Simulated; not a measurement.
# Cd6Se6, r2SCAN: a self-consistent calculation at fixed positions

Program: an electronic-structure code (development build), plane waves with its own PAW datasets. The cell is a known structure type with other elements put in, at an estimated volume. It was generated, and needn't be a real material.

## Input

Lengths are in Å, energies in eV and positions fractional. Keys for the starting density, mixing and convergence are left out.

```yaml
crystal:
  lattice:
    - [4.334211, 0.0, 0.0]
    - [-2.167106, 3.753538, 0.0]
    - [0.0, 0.0, 21.250357]
  atoms:
    - { symbol: Cd, position: [0.0, 0.0, 0.0] }
    - { symbol: Cd, position: [0.0, 0.0, 0.5] }
    - { symbol: Cd, position: [0.33333, 0.66667, 0.16667] }
    - { symbol: Cd, position: [0.66666, 0.33333, 0.66667] }
    - { symbol: Cd, position: [0.66667, 0.33333, 0.33333] }
    - { symbol: Cd, position: [0.33334, 0.66667, 0.83333] }
    - { symbol: Se, position: [0.0, 0.0, 0.125] }
    - { symbol: Se, position: [0.0, 0.0, 0.625] }
    - { symbol: Se, position: [0.33333, 0.66667, 0.29167] }
    - { symbol: Se, position: [0.66666, 0.33333, 0.79167] }
    - { symbol: Se, position: [0.66667, 0.33333, 0.45833] }
    - { symbol: Se, position: [0.33334, 0.66667, 0.95833] }
kpoints:
  mp_grid: { grid: [5, 5, 1], shift: [0.0, 0.0, 0.5] }
magnetization:
  spin_polarized: false
scf:
  occupations: { method: fermi_dirac, width: 0.0708 }
  lower_state_search: "off"
hamiltonian:
  pseudopotentials: { kind: paw }
  xc: r2scan
basis:
  ecutwfc: 500
```

## Result

- Free energy: -82486.9970 eV per cell, -6873.9164 eV per atom (its zero depends on the PAW datasets)
- Energy extrapolated to zero smearing: -82486.9970 eV per cell
- Valence electrons: 216
- k-points at the start of the run: 5
- Spin: not polarised

Electrons near each atom are the smooth valence density's integral over a sphere (radii in Å: Cd 1.40, Se 1.40). The spheres may overlap, only waves up to 11 Å⁻¹ are summed, and the values aren't ionic charges.

| Atom | Electrons |
|---|---|
| Cd 1 | 18.72 |
| Cd 2 | 18.72 |
| Cd 3 | 18.72 |
| Cd 4 | 18.72 |
| Cd 5 | 18.72 |
| Cd 6 | 18.72 |
| Se 7 | 15.10 |
| Se 8 | 15.10 |
| Se 9 | 15.10 |
| Se 10 | 15.10 |
| Se 11 | 15.10 |
| Se 12 | 15.10 |

Long-wave Fourier components of the smooth valence density, as its integral over the cell times exp(-iG·r), in electrons:

| h k l | d, Å | Re | Im |
|---|---|---|---|
| 0 1 1 | 3.696 | 15.1 | 41.2 |
| 0 1 -1 | 3.696 | -15.1 | 41.2 |
| 1 0 1 | 3.696 | -15.1 | -41.2 |
| 1 0 -1 | 3.696 | 15.1 | -41.2 |
| 1 -1 1 | 3.696 | 15.1 | 41.2 |
| 1 -1 -1 | 3.696 | -15.1 | 41.2 |
| 0 0 6 | 3.542 | 88.8 | 72.3 |
| 0 1 2 | 3.539 | 44.4 | -36.1 |
| 0 1 -2 | 3.539 | 44.4 | 36.1 |
| 1 0 2 | 3.539 | 44.4 | -36.1 |
| 1 0 -2 | 3.539 | 44.4 | 36.1 |
| 1 -1 2 | 3.539 | 44.4 | -36.1 |
| 1 -1 -2 | 3.539 | 44.4 | 36.1 |
| 0 1 3 | 3.317 | -28.4 | -21.1 |

This state isn't known to be the ground state.
